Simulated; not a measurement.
# NbAl3, PBE: a self-consistent calculation at fixed positions

Program: an electronic-structure code (development build), plane waves with its own PAW datasets. The cell is a known structure type with other elements put in, then strained and with its atoms displaced. It was generated, and needn't be a real material.

## Input

Lengths are in Å, energies in eV and positions fractional. Keys for the starting density, mixing and convergence are left out.

```yaml
crystal:
  lattice:
    - [-0.011684, 3.909396, -0.018264]
    - [3.903193, -0.011684, -0.006671]
    - [1.95317, 1.96916, -4.314992]
  atoms:
    - { symbol: Nb, position: [0.512393, 0.468568, 0.982046] }
    - { symbol: Al, position: [0.966319, 0.960191, 0.994351] }
    - { symbol: Al, position: [0.741031, 0.225675, 0.482798] }
    - { symbol: Al, position: [0.29662, 0.761909, 0.468983] }
kpoints:
  mp_grid: { grid: [5, 5, 4], shift: [0.5, 0.0, 0.5] }
magnetization:
  spin_polarized: false
scf:
  occupations: { method: fermi_dirac }
  lower_state_search: "off"
hamiltonian:
  pseudopotentials: { kind: paw }
  xc: pbe
basis:
  ecutwfc: 420
```

## Result

- Free energy: -6166.1585 eV per cell, -1541.5396 eV per atom (its zero depends on the PAW datasets)
- Energy extrapolated to zero smearing: -6166.1472 eV per cell
- Valence electrons: 22
- k-points at the start of the run: 50
- Spin: not polarised

Electrons near each atom are the smooth valence density's integral over a sphere (radii in Å: Nb 1.40, Al 1.40). The spheres may overlap, only waves up to 11 Å⁻¹ are summed, and the values aren't ionic charges.

| Atom | Electrons |
|---|---|
| Nb 1 | 11.43 |
| Al 2 | 2.30 |
| Al 3 | 2.27 |
| Al 4 | 2.29 |

Long-wave Fourier components of the smooth valence density, as its integral over the cell times exp(-iG·r), in electrons:

| h k l | d, Å | Re | Im |
|---|---|---|---|
| 0 0 1 | 4.302 | 7.86 | 0.66 |
| 1 0 1 | 3.572 | -6.95 | -0.01 |
| 0 1 1 | 3.559 | -6.98 | -2.25 |
| 0 1 0 | 3.550 | -6.81 | -1.36 |
| 1 0 0 | 3.547 | -7.50 | 0.89 |
| 1 -1 0 | 2.770 | 5.60 | -1.58 |
| 1 1 1 | 2.754 | 5.61 | 1.55 |
| 1 -1 1 | 2.334 | 4.80 | -0.77 |
| 1 1 2 | 2.329 | 4.55 | 1.63 |
| 1 -1 -1 | 2.325 | 4.48 | -1.82 |
| 1 0 2 | 2.323 | -4.62 | -0.66 |
| 0 1 2 | 2.315 | -4.22 | -1.89 |
| 1 1 0 | 2.310 | 4.68 | 0.56 |
| 0 1 -1 | 2.308 | -4.61 | -0.37 |

This state isn't known to be the ground state.
